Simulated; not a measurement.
# Ho3In3Ir3, a composed functional: a self-consistent calculation at fixed positions

Program: an electronic-structure code (development build), plane waves with its own PAW datasets. The cell is a known structure type with other elements put in, at an estimated volume. It was generated, and needn't be a real material.

## Input

Lengths are in Å, energies in eV and positions fractional. Keys for the starting density, mixing and convergence are left out.

```yaml
crystal:
  lattice:
    - [3.711235, 6.428044, 0.0]
    - [-3.711235, 6.428044, 0.0]
    - [0.0, 0.0, 3.745531]
  atoms:
    - { symbol: Ho, position: [0.585, 0.415, 0.5] }
    - { symbol: Ho, position: [0.415, 0.0, 0.5] }
    - { symbol: Ho, position: [0.0, 0.585, 0.5] }
    - { symbol: In, position: [0.245, 0.755, 0.0] }
    - { symbol: In, position: [0.755, 0.0, 0.0] }
    - { symbol: In, position: [0.0, 0.245, 0.0] }
    - { symbol: Ir, position: [0.3333, 0.3334, 0.0] }
    - { symbol: Ir, position: [0.6667, 0.6666, 0.0] }
    - { symbol: Ir, position: [0.0, 0.0, 0.5] }
kpoints:
  mp_grid: { grid: [3, 3, 5], shift: [0.0, 0.0, 0.0] }
magnetization:
  spin_polarized: false
scf:
  occupations: { method: cold, width: 0.0513 }
  lower_state_search: "off"
hamiltonian:
  pseudopotentials: { kind: paw }
  xc: { exchange: { slater: 0.6, b88: 0.4 }, correlation: pbe }
basis:
  ecutwfc: 420
```

## Result

- Free energy: -85124.4184 eV per cell, -9458.2687 eV per atom (its zero depends on the PAW datasets)
- Energy extrapolated to zero smearing: -85124.4286 eV per cell
- Valence electrons: 153
- k-points at the start of the run: 12
- Spin: not polarised

Electrons near each atom are the smooth valence density's integral over a sphere (radii in Å: Ho 1.40, In 1.40, Ir 1.40). The spheres may overlap, only waves up to 11 Å⁻¹ are summed, and the values aren't ionic charges.

| Atom | Electrons |
|---|---|
| Ho 1 | 19.09 |
| Ho 2 | 19.09 |
| Ho 3 | 19.09 |
| In 4 | 11.77 |
| In 5 | 11.77 |
| In 6 | 11.77 |
| Ir 7 | 15.96 |
| Ir 8 | 15.96 |
| Ir 9 | 16.27 |

Long-wave Fourier components of the smooth valence density, as its integral over the cell times exp(-iG·r), in electrons:

| h k l | d, Å | Re | Im |
|---|---|---|---|
| 0 1 0 | 6.428 | -1.50 | 0.00 |
| 1 0 0 | 6.428 | -1.48 | 0.00 |
| 1 1 0 | 6.428 | -1.48 | 0.00 |
| 0 0 1 | 3.745 | -7.72 | 0.00 |
| 1 2 0 | 3.711 | 8.31 | -12.0 |
| 1 -1 0 | 3.711 | 8.31 | -12.0 |
| 2 1 0 | 3.711 | 8.31 | 12.0 |
| 0 1 1 | 3.236 | -2.63 | 0.00 |
| 0 1 -1 | 3.236 | -2.63 | 0.00 |
| 1 0 1 | 3.236 | -2.62 | 0.00 |
| 1 0 -1 | 3.236 | -2.62 | 0.00 |
| 1 1 1 | 3.236 | -2.62 | 0.00 |
| 1 1 -1 | 3.236 | -2.62 | 0.00 |
| 0 2 0 | 3.214 | 20.0 | 0.00 |

This state isn't known to be the ground state.
